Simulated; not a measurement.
# O8P2In2, PBE: a self-consistent calculation at fixed positions

Program: an electronic-structure code (development build), plane waves with its own PAW datasets. The cell matches entry 2310636 of the Crystallography Open Database, at 1.029 times its volume per atom.

## Input

Lengths are in Å, energies in eV and positions fractional. Keys for the starting density, mixing and convergence are left out.

```yaml
crystal:
  lattice:
    - [2.679497, 3.963213, 0.0]
    - [2.679497, -3.963213, 0.0]
    - [0.0, 0.0, -6.832012]
  atoms:
    - { symbol: O, position: [0.715, 0.765, 0.75] }
    - { symbol: O, position: [0.285, 0.235, 0.25] }
    - { symbol: O, position: [0.765, 0.715, 0.25] }
    - { symbol: O, position: [0.235, 0.285, 0.75] }
    - { symbol: P, position: [0.36, 0.64, 0.75] }
    - { symbol: P, position: [0.64, 0.36, 0.25] }
    - { symbol: In, position: [0.0, 0.0, 0.0] }
    - { symbol: In, position: [0.0, 0.0, 0.5] }
    - { symbol: O, position: [0.246, 0.754, 0.938] }
    - { symbol: O, position: [0.754, 0.246, 0.438] }
    - { symbol: O, position: [0.754, 0.246, 0.062] }
    - { symbol: O, position: [0.246, 0.754, 0.562] }
kpoints:
  mp_grid: { grid: [4, 4, 3], shift: [0.0, 0.0, 0.0] }
magnetization:
  spin_polarized: false
scf:
  occupations: { method: fermi_dirac }
  lower_state_search: "off"
hamiltonian:
  pseudopotentials: { kind: paw }
  xc: pbe
basis:
  ecutwfc: 420
```

## Result

- Free energy: -17250.0129 eV per cell, -1437.5011 eV per atom (its zero depends on the PAW datasets)
- Energy extrapolated to zero smearing: -17250.0129 eV per cell
- Valence electrons: 84
- k-points at the start of the run: 14
- Spin: not polarised

Electrons near each atom are the smooth valence density's integral over a sphere (radii in Å: O 0.95, P 1.39, In 1.40). The spheres may overlap, only waves up to 11 Å⁻¹ are summed, and the values aren't ionic charges.

| Atom | Electrons |
|---|---|
| O 1 | 5.88 |
| O 2 | 5.88 |
| O 3 | 5.88 |
| O 4 | 5.88 |
| P 5 | 9.05 |
| P 6 | 9.05 |
| In 7 | 11.72 |
| In 8 | 11.72 |
| O 9 | 5.90 |
| O 10 | 5.90 |
| O 11 | 5.90 |
| O 12 | 5.90 |

Long-wave Fourier components of the smooth valence density, as its integral over the cell times exp(-iG·r), in electrons:

| h k l | d, Å | Re | Im |
|---|---|---|---|
| 0 1 0 | 4.439 | 14.9 | 0.00 |
| 1 0 0 | 4.439 | 14.9 | 0.00 |
| 1 -1 0 | 3.963 | 15.8 | 0.00 |
| 0 1 1 | 3.723 | -11.2 | 0.00 |
| 0 1 -1 | 3.723 | 11.2 | 0.00 |
| 1 0 1 | 3.723 | 11.2 | 0.00 |
| 1 0 -1 | 3.723 | -11.2 | 0.00 |
| 1 -1 1 | 3.428 | -9.27 | 0.00 |
| 1 -1 -1 | 3.428 | 9.27 | 0.00 |
| 0 0 2 | 3.416 | 7.06 | 0.00 |
| 0 1 2 | 2.707 | 16.6 | 0.00 |
| 0 1 -2 | 2.707 | 16.6 | 0.00 |
| 1 0 2 | 2.707 | 16.6 | 0.00 |
| 1 0 -2 | 2.707 | 16.6 | 0.00 |

This state isn't known to be the ground state.
